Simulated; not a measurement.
# H6BeMg2, r2SCAN: a self-consistent calculation at fixed positions

Program: an electronic-structure code (development build), plane waves with its own PAW datasets. The cell is a known structure type with other elements put in, at an estimated volume. It was generated, and needn't be a real material.

## Input

Lengths are in Å, energies in eV and positions fractional. Keys for the starting density, mixing and convergence are left out.

```yaml
crystal:
  lattice:
    - [0.0, 3.132317, 3.132317]
    - [3.132317, 0.0, 3.132317]
    - [3.132317, 3.132317, 0.0]
  atoms:
    - { symbol: H, position: [0.758, 0.242, 0.242] }
    - { symbol: H, position: [0.242, 0.758, 0.242] }
    - { symbol: H, position: [0.242, 0.758, 0.758] }
    - { symbol: H, position: [0.758, 0.242, 0.758] }
    - { symbol: H, position: [0.242, 0.242, 0.758] }
    - { symbol: H, position: [0.758, 0.758, 0.242] }
    - { symbol: Be, position: [0.0, 0.0, 0.0] }
    - { symbol: Mg, position: [0.25, 0.25, 0.25] }
    - { symbol: Mg, position: [0.75, 0.75, 0.75] }
kpoints:
  mp_grid: { grid: [5, 5, 5], shift: [0.0, 0.0, 0.0] }
magnetization:
  spin_polarized: false
scf:
  occupations: { method: fermi_dirac }
  lower_state_search: "off"
hamiltonian:
  pseudopotentials: { kind: paw }
  xc: r2scan
basis:
  ecutwfc: 500
```

## Result

- Free energy: -4041.4653 eV per cell, -449.0517 eV per atom (its zero depends on the PAW datasets)
- Energy extrapolated to zero smearing: -4041.4586 eV per cell
- Valence electrons: 28
- k-points at the start of the run: 10
- Spin: not polarised

Electrons near each atom are the smooth valence density's integral over a sphere (radii in Å: H 0.66, Be 1.31, Mg 1.40). The spheres may overlap, only waves up to 11 Å⁻¹ are summed, and the values aren't ionic charges.

| Atom | Electrons |
|---|---|
| H 1 | 0.73 |
| H 2 | 0.73 |
| H 3 | 0.73 |
| H 4 | 0.73 |
| H 5 | 0.73 |
| H 6 | 0.73 |
| Be 7 | 2.99 |
| Mg 8 | 8.94 |
| Mg 9 | 8.94 |

Long-wave Fourier components of the smooth valence density, as its integral over the cell times exp(-iG·r), in electrons:

| h k l | d, Å | Re | Im |
|---|---|---|---|
| 0 0 1 | 3.617 | 1.12 | 0.00 |
| 0 1 0 | 3.617 | 1.12 | 0.00 |
| 1 0 0 | 3.617 | 1.12 | 0.00 |
| 1 1 1 | 3.617 | 1.12 | 0.00 |
| 0 1 1 | 3.132 | -12.0 | 0.00 |
| 1 0 1 | 3.132 | -12.0 | 0.00 |
| 1 1 0 | 3.132 | -12.0 | 0.00 |
| 0 1 -1 | 2.215 | 11.2 | 0.00 |
| 1 0 -1 | 2.215 | 11.2 | 0.00 |
| 1 1 2 | 2.215 | 11.2 | 0.00 |
| 1 -1 0 | 2.215 | 11.2 | 0.00 |
| 1 2 1 | 2.215 | 11.2 | 0.00 |
| 2 1 1 | 2.215 | 11.2 | 0.00 |
| 0 1 2 | 1.889 | -0.07 | 0.00 |

This state isn't known to be the ground state.
